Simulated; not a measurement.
# Sb6Zn7AlNa2, RPBE: a self-consistent calculation at fixed positions

Program: an electronic-structure code (development build), plane waves with its own PAW datasets. The cell is a crystal's, with a point defect. It was generated, and needn't be a real material.

## Input

Lengths are in Å, energies in eV and positions fractional. Keys for the starting density, mixing and convergence are left out.

```yaml
crystal:
  lattice:
    - [4.441128, -0.077258, -0.154824]
    - [2.153651, 3.781324, -0.169925]
    - [-0.817282, -0.563903, 23.178575]
  atoms:
    - { symbol: Sb, position: [0.713026, 0.623744, 0.752304] }
    - { symbol: Sb, position: [0.317734, 0.328642, 0.24161] }
    - { symbol: Sb, position: [0.647268, 0.672599, 0.07784] }
    - { symbol: Sb, position: [0.43048, 0.334119, 0.596979] }
    - { symbol: Sb, position: [0.723233, 0.674779, 0.418849] }
    - { symbol: Sb, position: [0.371401, 0.404994, 0.920256] }
    - { symbol: Zn, position: [0.586237, 0.701311, 0.611015] }
    - { symbol: Zn, position: [0.413388, 0.333051, 0.112081] }
    - { symbol: Zn, position: [0.626246, 0.681335, 0.882084] }
    - { symbol: Zn, position: [0.339059, 0.335238, 0.379969] }
    - { symbol: Zn, position: [0.664815, 0.683579, 0.207548] }
    - { symbol: Al, position: [0.332815, 0.367022, 0.699132] }
    - { symbol: Zn, position: [0.691188, 0.632017, 0.30934] }
    - { symbol: Zn, position: [0.265427, 0.401165, 0.8129] }
    - { symbol: Na, position: [0.961706, 0.015188, 0.004167] }
    - { symbol: Na, position: [0.960818, 0.041441, 0.508789] }
kpoints:
  mp_grid: { grid: [5, 5, 1], shift: [0.0, 0.0, 0.5] }
magnetization:
  spin_polarized: false
scf:
  occupations: { method: fermi_dirac, width: 0.0244 }
  lower_state_search: "off"
hamiltonian:
  pseudopotentials: { kind: paw }
  xc: rpbe
basis:
  ecutwfc: 420
```

## Result

- Free energy: -65745.0788 eV per cell, -4109.0674 eV per atom (its zero depends on the PAW datasets)
- Energy extrapolated to zero smearing: -65745.0750 eV per cell
- Valence electrons: 195
- k-points at the start of the run: 13
- Spin: not polarised

Electrons near each atom are the smooth valence density's integral over a sphere (radii in Å: Sb 1.40, Zn 1.40, Al 1.40, Na 1.40). The spheres may overlap, only waves up to 11 Å⁻¹ are summed, and the values aren't ionic charges.

| Atom | Electrons |
|---|---|
| Sb 1 | 13.22 |
| Sb 2 | 13.20 |
| Sb 3 | 13.28 |
| Sb 4 | 13.72 |
| Sb 5 | 13.26 |
| Sb 6 | 13.35 |
| Zn 7 | 11.78 |
| Zn 8 | 11.27 |
| Zn 9 | 11.34 |
| Zn 10 | 11.14 |
| Zn 11 | 11.32 |
| Al 12 | 2.14 |
| Zn 13 | 11.23 |
| Zn 14 | 11.32 |
| Na 15 | 8.32 |
| Na 16 | 8.24 |

Long-wave Fourier components of the smooth valence density, as its integral over the cell times exp(-iG·r), in electrons:

| h k l | d, Å | Re | Im |
|---|---|---|---|
| 0 0 1 | 23.114 | 4.54 | -7.31 |
| 0 0 2 | 11.557 | -6.25 | 5.35 |
| 0 0 3 | 7.705 | -3.67 | 7.64 |
| 0 0 4 | 5.779 | -19.6 | -11.8 |
| 0 0 5 | 4.623 | 14.8 | -7.14 |
| 1 0 0 | 3.895 | -55.9 | 16.4 |
| 1 0 -1 | 3.865 | -8.91 | -8.69 |
| 0 0 6 | 3.852 | -48.1 | 1.15 |
| 1 0 1 | 3.818 | 0.33 | -3.67 |
| 0 1 0 | 3.815 | -57.2 | 9.82 |
| 0 1 -1 | 3.795 | -4.54 | 1.29 |
| 1 1 -1 | 3.773 | 5.53 | -8.25 |
| 1 1 0 | 3.771 | -32.2 | -1.71 |
| 0 1 1 | 3.734 | -7.04 | -1.01 |

This state isn't known to be the ground state.
